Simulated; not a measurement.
# S2Tl4, r2SCAN: a self-consistent calculation at fixed positions

Program: an electronic-structure code (development build), plane waves with its own PAW datasets. The cell is strained, with displaced atoms. It was generated, and needn't be a real material.

## Input

Lengths are in Å, energies in eV and positions fractional. Keys for the starting density, mixing and convergence are left out.

```yaml
crystal:
  lattice:
    - [6.052048, 0.004463, -0.095163]
    - [-3.022159, 5.158707, 0.107595]
    - [-0.124313, 0.090525, 8.33801]
  atoms:
    - { symbol: S, position: [0.292688, 0.633326, 0.250676] }
    - { symbol: S, position: [0.63393, 0.276285, 0.75094] }
    - { symbol: Tl, position: [0.024739, 0.951531, 0.999921] }
    - { symbol: Tl, position: [0.985315, 0.005837, 0.504714] }
    - { symbol: Tl, position: [0.620354, 0.329811, 0.281814] }
    - { symbol: Tl, position: [0.343754, 0.674495, 0.732648] }
kpoints:
  mp_grid: { grid: [4, 4, 2], shift: [0.5, 0.5, 0.0] }
magnetization:
  spin_polarized: false
scf:
  occupations: { method: fermi_dirac, width: 0.0658 }
  lower_state_search: "off"
hamiltonian:
  pseudopotentials: { kind: paw }
  xc: r2scan
basis:
  ecutwfc: 500
```

## Result

- Free energy: -47645.3601 eV per cell, -7940.8933 eV per atom (its zero depends on the PAW datasets)
- Energy extrapolated to zero smearing: -47645.3599 eV per cell
- Valence electrons: 64
- k-points at the start of the run: 16
- Spin: not polarised

Electrons near each atom are the smooth valence density's integral over a sphere (radii in Å: S 1.32, Tl 1.40). The spheres may overlap, only waves up to 11 Å⁻¹ are summed, and the values aren't ionic charges.

| Atom | Electrons |
|---|---|
| S 1 | 5.01 |
| S 2 | 5.01 |
| Tl 3 | 11.07 |
| Tl 4 | 11.08 |
| Tl 5 | 11.10 |
| Tl 6 | 11.10 |

Long-wave Fourier components of the smooth valence density, as its integral over the cell times exp(-iG·r), in electrons:

| h k l | d, Å | Re | Im |
|---|---|---|---|
| 0 0 1 | 8.333 | -3.58 | 0.52 |
| 1 0 0 | 5.224 | 2.52 | -3.19 |
| 1 -1 0 | 5.215 | 5.92 | -3.80 |
| 0 1 0 | 5.160 | 6.15 | 1.57 |
| 1 -1 -1 | 4.498 | 10.2 | -2.18 |
| 1 0 -1 | 4.456 | -4.82 | -2.74 |
| 0 1 1 | 4.432 | -7.88 | 6.42 |
| 1 0 1 | 4.396 | 8.50 | -2.61 |
| 1 -1 1 | 4.347 | -9.93 | -6.65 |
| 0 1 -1 | 4.343 | 9.74 | 1.21 |
| 0 0 2 | 4.167 | -7.29 | 1.12 |
| 1 -1 -2 | 3.317 | 18.9 | -1.88 |
| 1 0 -2 | 3.282 | 30.2 | 3.27 |
| 0 1 2 | 3.278 | 28.0 | 1.18 |

This state isn't known to be the ground state.
